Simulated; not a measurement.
# GaBaGe, a composed functional: a self-consistent calculation at fixed positions

Program: an electronic-structure code (development build), plane waves with its own PAW datasets. The cell is a crystal's, with a point defect. It was generated, and needn't be a real material.

## Input

Lengths are in Å, energies in eV and positions fractional. Keys for the starting density, mixing and convergence are left out.

```yaml
crystal:
  lattice:
    - [2.314814, 4.010698, -0.000138]
    - [-2.317646, 4.012333, -0.000605]
    - [0.000563, -0.000517, 5.578562]
  atoms:
    - { symbol: Ga, position: [0.704008, 0.717523, 0.584473] }
    - { symbol: Ba, position: [0.024724, 0.983665, 0.013615] }
    - { symbol: Ge, position: [0.359535, 0.299529, 0.445499] }
kpoints:
  mp_grid: { grid: [3, 3, 2], shift: [0, 0, 0] }
magnetization:
  spin_polarized: false
scf:
  occupations: { method: cold, width: 0.0111 }
hamiltonian:
  pseudopotentials: { kind: paw }
  xc: { preset: r2scan0, exx: 0.313 }
basis:
  ecutwfc: 500
```

## Result

The hybrid ran on the mesh above. Its free energy and density were then corrected to a 5×5×3 mesh, by adding the change that an r2SCAN run showed between the two meshes.

- Free energy: -14056.2124 eV per cell, -4685.4041 eV per atom (its zero depends on the PAW datasets)
- Valence electrons: 37
- k-points at the start of the run: 10
- Spin: not polarised

Electrons near each atom are the smooth valence density's integral over a sphere (radii in Å: Ga 1.40, Ba 1.40, Ge 1.40). The spheres may overlap, only waves up to 11 Å⁻¹ are summed, and the values aren't ionic charges.

| Atom | Electrons |
|---|---|
| Ga 1 | 11.82 |
| Ba 2 | 7.29 |
| Ge 3 | 12.72 |

Long-wave Fourier components of the smooth valence density, as the integral over the cell of the density times exp(-iG·r), in electrons:

| h k l | d, Å | Re | Im |
|---|---|---|---|
| 0 0 1 | 5.579 | -14.7 | 1.08 |
| 0 1 0 | 4.013 | -0.49 | 0.06 |
| 1 1 0 | 4.011 | -10.1 | 4.19 |
| 1 0 0 | 4.011 | -5.04 | 0.56 |
| 0 1 -1 | 3.258 | 16.4 | 1.78 |
| 0 1 1 | 3.257 | 0.51 | 1.21 |
| 1 1 -1 | 3.257 | 11.0 | -1.62 |
| 1 1 1 | 3.257 | 21.3 | -7.09 |
| 1 0 1 | 3.256 | 4.88 | -0.59 |
| 1 0 -1 | 3.256 | 19.5 | -1.52 |
| 0 0 2 | 2.789 | 14.0 | -2.23 |
| 1 2 0 | 2.317 | 14.6 | -3.77 |
| 1 -1 0 | 2.316 | 16.9 | -2.77 |
| 2 1 0 | 2.315 | 15.3 | -6.83 |

This state isn't known to be the ground state.
